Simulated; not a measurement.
# Pt2Si2Lu, PBE: a self-consistent calculation at fixed positions

Program: an electronic-structure code (development build), plane waves with its own PAW datasets. The cell is a known structure type with other elements put in, at an estimated volume. It was generated, and needn't be a real material.

## Input

Lengths are in Å, energies in eV and positions fractional. Keys for the starting density, mixing and convergence are left out.

```yaml
crystal:
  lattice:
    - [0.0, 4.125439, 0.0]
    - [4.125439, 0.0, 0.0]
    - [2.062719, 2.062719, -4.968888]
  atoms:
    - { symbol: Pt, position: [0.75, 0.25, 0.5] }
    - { symbol: Pt, position: [0.25, 0.75, 0.5] }
    - { symbol: Si, position: [0.375, 0.375, 0.25] }
    - { symbol: Si, position: [0.625, 0.625, 0.75] }
    - { symbol: Lu, position: [0.0, 0.0, 0.0] }
kpoints:
  mp_grid: { grid: [5, 5, 4], shift: [0.5, 0.5, 0.5] }
magnetization:
  spin_polarized: false
scf:
  occupations: { method: fermi_dirac, width: 0.0116 }
  lower_state_search: "off"
hamiltonian:
  pseudopotentials: { kind: paw }
  xc: pbe
basis:
  ecutwfc: 420
```

## Result

- Free energy: -41054.6371 eV per cell, -8210.9274 eV per atom (its zero depends on the PAW datasets)
- Energy extrapolated to zero smearing: -41054.6361 eV per cell
- Valence electrons: 69
- k-points at the start of the run: 30
- Spin: not polarised

Electrons near each atom are the smooth valence density's integral over a sphere (radii in Å: Pt 1.40, Si 1.40, Lu 1.40). The spheres may overlap, only waves up to 11 Å⁻¹ are summed, and the values aren't ionic charges.

| Atom | Electrons |
|---|---|
| Pt 1 | 17.34 |
| Pt 2 | 17.34 |
| Si 3 | 3.92 |
| Si 4 | 3.92 |
| Lu 5 | 22.77 |

Long-wave Fourier components of the smooth valence density, as its integral over the cell times exp(-iG·r), in electrons:

| h k l | d, Å | Re | Im |
|---|---|---|---|
| 0 0 1 | 4.969 | -8.34 | 0.00 |
| 0 1 0 | 3.810 | 16.7 | 0.00 |
| 0 1 1 | 3.810 | 16.7 | 0.00 |
| 1 0 0 | 3.810 | 16.7 | 0.00 |
| 1 0 1 | 3.810 | 16.7 | 0.00 |
| 1 1 1 | 2.917 | -2.41 | 0.00 |
| 1 -1 0 | 2.917 | -2.39 | 0.00 |
| 0 1 2 | 2.583 | 16.4 | 0.00 |
| 0 1 -1 | 2.583 | 16.4 | 0.00 |
| 1 0 2 | 2.583 | 16.4 | 0.00 |
| 1 0 -1 | 2.583 | 16.4 | 0.00 |
| 1 1 0 | 2.516 | 33.2 | 0.00 |
| 1 1 2 | 2.516 | 33.2 | 0.00 |
| 1 -1 1 | 2.516 | 33.2 | 0.00 |

This state isn't known to be the ground state.
